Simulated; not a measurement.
# Cd2Yb4Se8, PBE: a self-consistent calculation at fixed positions

Program: an electronic-structure code (development build), plane waves with its own PAW datasets. The cell is strained, with displaced atoms. It was generated, and needn't be a real material.

## Input

Lengths are in Å, energies in eV and positions fractional. Keys for the starting density, mixing and convergence are left out.

```yaml
crystal:
  lattice:
    - [-0.212735, 5.425334, 5.414098]
    - [5.474518, -0.15785, 5.359213]
    - [5.680483, 5.576414, -0.363815]
  atoms:
    - { symbol: Cd, position: [0.001369, 0.00211, 0.000233] }
    - { symbol: Cd, position: [0.254177, 0.250257, 0.246822] }
    - { symbol: Yb, position: [0.621828, 0.632758, 0.622551] }
    - { symbol: Yb, position: [0.12695, 0.623028, 0.621893] }
    - { symbol: Yb, position: [0.627486, 0.625281, 0.121112] }
    - { symbol: Yb, position: [0.625152, 0.124664, 0.626309] }
    - { symbol: Se, position: [0.381729, 0.383438, 0.375928] }
    - { symbol: Se, position: [0.388198, 0.872207, 0.868187] }
    - { symbol: Se, position: [0.381807, 0.373721, 0.863] }
    - { symbol: Se, position: [0.871211, 0.38791, 0.872591] }
    - { symbol: Se, position: [0.869284, 0.375706, 0.377288] }
    - { symbol: Se, position: [0.873772, 0.873736, 0.869046] }
    - { symbol: Se, position: [0.377283, 0.865507, 0.380804] }
    - { symbol: Se, position: [0.874029, 0.872571, 0.377922] }
kpoints:
  mp_grid: { grid: [3, 3, 3], shift: [0.5, 0.5, 0.0] }
magnetization:
  spin_polarized: false
scf:
  occupations: { method: fermi_dirac }
  lower_state_search: "off"
hamiltonian:
  pseudopotentials: { kind: paw }
  xc: pbe
basis:
  ecutwfc: 420
```

## Result

- Free energy: -115457.6526 eV per cell, -8246.9752 eV per atom (its zero depends on the PAW datasets)
- Energy extrapolated to zero smearing: -115457.3190 eV per cell
- Valence electrons: 264
- k-points at the start of the run: 14
- Spin: not polarised

Electrons near each atom are the smooth valence density's integral over a sphere (radii in Å: Cd 1.40, Yb 1.40, Se 1.40). The spheres may overlap, only waves up to 11 Å⁻¹ are summed, and the values aren't ionic charges.

| Atom | Electrons |
|---|---|
| Cd 1 | 18.95 |
| Cd 2 | 18.93 |
| Yb 3 | 22.10 |
| Yb 4 | 22.09 |
| Yb 5 | 22.07 |
| Yb 6 | 22.10 |
| Se 7 | 15.24 |
| Se 8 | 15.19 |
| Se 9 | 15.14 |
| Se 10 | 15.19 |
| Se 11 | 15.14 |
| Se 12 | 15.23 |
| Se 13 | 15.19 |
| Se 14 | 15.13 |

Long-wave Fourier components of the smooth valence density, as its integral over the cell times exp(-iG·r), in electrons:

| h k l | d, Å | Re | Im |
|---|---|---|---|
| 0 0 1 | 6.754 | -14.9 | 15.1 |
| 1 0 0 | 6.512 | -15.8 | 14.8 |
| 0 1 0 | 6.435 | -14.3 | 15.3 |
| 1 1 1 | 6.192 | -14.7 | -16.2 |
| 0 1 1 | 5.672 | -0.25 | -0.52 |
| 1 0 1 | 5.573 | 0.45 | -0.07 |
| 1 1 0 | 5.551 | -0.32 | 0.12 |
| 1 0 -1 | 4.123 | 31.8 | 2.49 |
| 0 1 -1 | 4.047 | 31.4 | -2.33 |
| 1 -1 0 | 3.984 | 31.3 | 0.99 |
| 1 1 2 | 3.967 | 31.3 | -1.86 |
| 2 1 1 | 3.828 | 30.8 | -0.10 |
| 1 2 1 | 3.827 | 30.9 | 4.02 |
| 0 1 2 | 3.495 | 36.8 | 39.6 |

This state isn't known to be the ground state.
